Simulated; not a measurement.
# C3SH8, r2SCAN: a self-consistent calculation at fixed positions

Program: an electronic-structure code (development build), plane waves with its own PAW datasets. The system is an isolated atom, molecule or cluster in a periodic box.

## Input

Lengths are in Å, energies in eV and positions fractional. Keys for the starting density, mixing and convergence are left out.

```yaml
crystal:
  lattice:
    - [12.344646, 0.0, 0.0]
    - [0.0, 11.57859, 0.0]
    - [0.0, 0.0, 10.038512]
  atoms:
    - { symbol: C, position: [0.36806071, 0.61131987, 0.454206575] }
    - { symbol: S, position: [0.501611636, 0.567273717, 0.403600862] }
    - { symbol: C, position: [0.5144355, 0.465400306, 0.520286611] }
    - { symbol: C, position: [0.631526482, 0.401762487, 0.490416196] }
    - { symbol: H, position: [0.366660328, 0.656675634, 0.543046675] }
    - { symbol: H, position: [0.310483868, 0.539152821, 0.467910574] }
    - { symbol: H, position: [0.326295187, 0.668974096, 0.381810897] }
    - { symbol: H, position: [0.522729347, 0.495391219, 0.618189103] }
    - { symbol: H, position: [0.46044392, 0.39618715, 0.519366645] }
    - { symbol: H, position: [0.628408349, 0.35837406, 0.398443381] }
    - { symbol: H, position: [0.647437451, 0.331025904, 0.571714955] }
    - { symbol: H, position: [0.689516132, 0.457622222, 0.50381566] }
kpoints:
  mp_grid: { grid: [1, 1, 1], shift: [0.0, 0.0, 0.0] }
magnetization:
  spin_polarized: false
scf:
  occupations: { method: fermi_dirac }
  lower_state_search: "off"
hamiltonian:
  pseudopotentials: { kind: paw }
  xc: r2scan
basis:
  ecutwfc: 500
```

## Result

- Free energy: -1788.9914 eV per cell, -149.0826 eV per atom (its zero depends on the PAW datasets)
- Energy extrapolated to zero smearing: -1788.9914 eV per cell
- Valence electrons: 26
- k-points at the start of the run: 1
- Spin: not polarised

Electrons near each atom are the smooth valence density's integral over a sphere (radii in Å: C 1.06, S 1.32, H 0.66). The spheres may overlap, only waves up to 11 Å⁻¹ are summed, and the values aren't ionic charges.

| Atom | Electrons |
|---|---|
| C 1 | 4.55 |
| S 2 | 5.93 |
| C 3 | 4.69 |
| C 4 | 4.59 |
| H 5 | 0.95 |
| H 6 | 0.86 |
| H 7 | 0.85 |
| H 8 | 0.94 |
| H 9 | 0.95 |
| H 10 | 0.93 |
| H 11 | 0.79 |
| H 12 | 1.04 |

Long-wave Fourier components of the smooth valence density, as its integral over the cell times exp(-iG·r), in electrons:

| h k l | d, Å | Re | Im |
|---|---|---|---|
| 1 0 0 | 12.345 | -19.9 | 0.26 |
| 0 1 0 | 11.579 | -20.8 | 1.21 |
| 0 0 1 | 10.039 | -22.6 | -4.05 |
| 1 1 0 | 8.445 | 22.3 | -1.42 |
| 1 -1 0 | 8.445 | 10.0 | 0.47 |
| 1 0 1 | 7.788 | 16.0 | 2.73 |
| 1 0 -1 | 7.788 | 18.3 | -3.46 |
| 0 1 1 | 7.585 | 20.4 | 2.51 |
| 0 1 -1 | 7.585 | 15.8 | -3.72 |
| 1 1 1 | 6.462 | -20.4 | -2.38 |
| 1 1 -1 | 6.462 | -18.4 | 4.31 |
| 1 -1 1 | 6.462 | -5.91 | -1.44 |
| 1 -1 -1 | 6.462 | -11.0 | 1.57 |
| 2 0 0 | 6.172 | 7.34 | -0.77 |

This state isn't known to be the ground state.
